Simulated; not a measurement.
# Ag2Te4Ga2Se, a composed functional: a self-consistent calculation at fixed positions

Program: an electronic-structure code (development build), plane waves with its own PAW datasets. The cell is a crystal's, with a point defect. It was generated, and needn't be a real material.

## Input

Lengths are in Å, energies in eV and positions fractional. Keys for the starting density, mixing and convergence are left out.

```yaml
crystal:
  lattice:
    - [-0.041901, 6.595117, -0.050516]
    - [6.643746, -0.041901, -0.082756]
    - [3.379493, 3.324569, -6.138508]
  atoms:
    - { symbol: Ag, position: [0.00297, 0.023903, 0.991475] }
    - { symbol: Ag, position: [0.726523, 0.223202, 0.511218] }
    - { symbol: Te, position: [0.360323, 0.385122, 0.767125] }
    - { symbol: Te, position: [0.623209, 0.126031, 0.242814] }
    - { symbol: Te, position: [0.882721, 0.877756, 0.745205] }
    - { symbol: Te, position: [0.134009, 0.612587, 0.248148] }
    - { symbol: Ga, position: [0.520402, 0.509935, 0.978808] }
    - { symbol: Ga, position: [0.237488, 0.770263, 0.516853] }
    - { symbol: Se, position: [0.221939, 0.742708, 0.826996] }
kpoints:
  mp_grid: { grid: [3, 3, 3], shift: [0.5, 0.5, 0.5] }
magnetization:
  spin_polarized: false
scf:
  occupations: { method: fermi_dirac }
  lower_state_search: "off"
hamiltonian:
  pseudopotentials: { kind: paw }
  xc: { exchange: rpbe, correlation: lyp }
basis:
  ecutwfc: 420
```

## Result

- Free energy: -56181.3728 eV per cell, -6242.3748 eV per atom (its zero depends on the PAW datasets)
- Energy extrapolated to zero smearing: -56181.3246 eV per cell
- Valence electrons: 144
- k-points at the start of the run: 14
- Spin: not polarised

Electrons near each atom are the smooth valence density's integral over a sphere (radii in Å: Ag 1.40, Te 1.40, Ga 1.40, Se 1.40). The spheres may overlap, only waves up to 11 Å⁻¹ are summed, and the values aren't ionic charges.

| Atom | Electrons |
|---|---|
| Ag 1 | 18.10 |
| Ag 2 | 18.02 |
| Te 3 | 14.19 |
| Te 4 | 14.16 |
| Te 5 | 14.25 |
| Te 6 | 14.07 |
| Ga 7 | 11.92 |
| Ga 8 | 12.16 |
| Se 9 | 15.25 |

Long-wave Fourier components of the smooth valence density, as its integral over the cell times exp(-iG·r), in electrons:

| h k l | d, Å | Re | Im |
|---|---|---|---|
| 0 0 1 | 6.070 | 8.45 | 17.4 |
| 0 1 1 | 5.890 | -14.3 | 7.99 |
| 1 0 1 | 5.833 | 19.6 | -8.10 |
| 0 1 0 | 5.765 | 7.58 | 6.75 |
| 1 0 0 | 5.756 | 6.99 | -9.58 |
| 1 -1 0 | 4.710 | -13.5 | 0.76 |
| 1 1 1 | 4.649 | 3.94 | 10.7 |
| 1 1 2 | 3.744 | 38.8 | -36.0 |
| 1 -1 -1 | 3.733 | 41.4 | -30.8 |
| 1 -1 1 | 3.709 | 44.3 | 35.5 |
| 1 1 0 | 3.640 | 59.2 | 45.8 |
| 0 1 2 | 3.496 | 0.77 | -17.1 |
| 1 0 2 | 3.474 | 13.2 | 12.5 |
| 1 0 -1 | 3.425 | -5.34 | -12.1 |

This state isn't known to be the ground state.
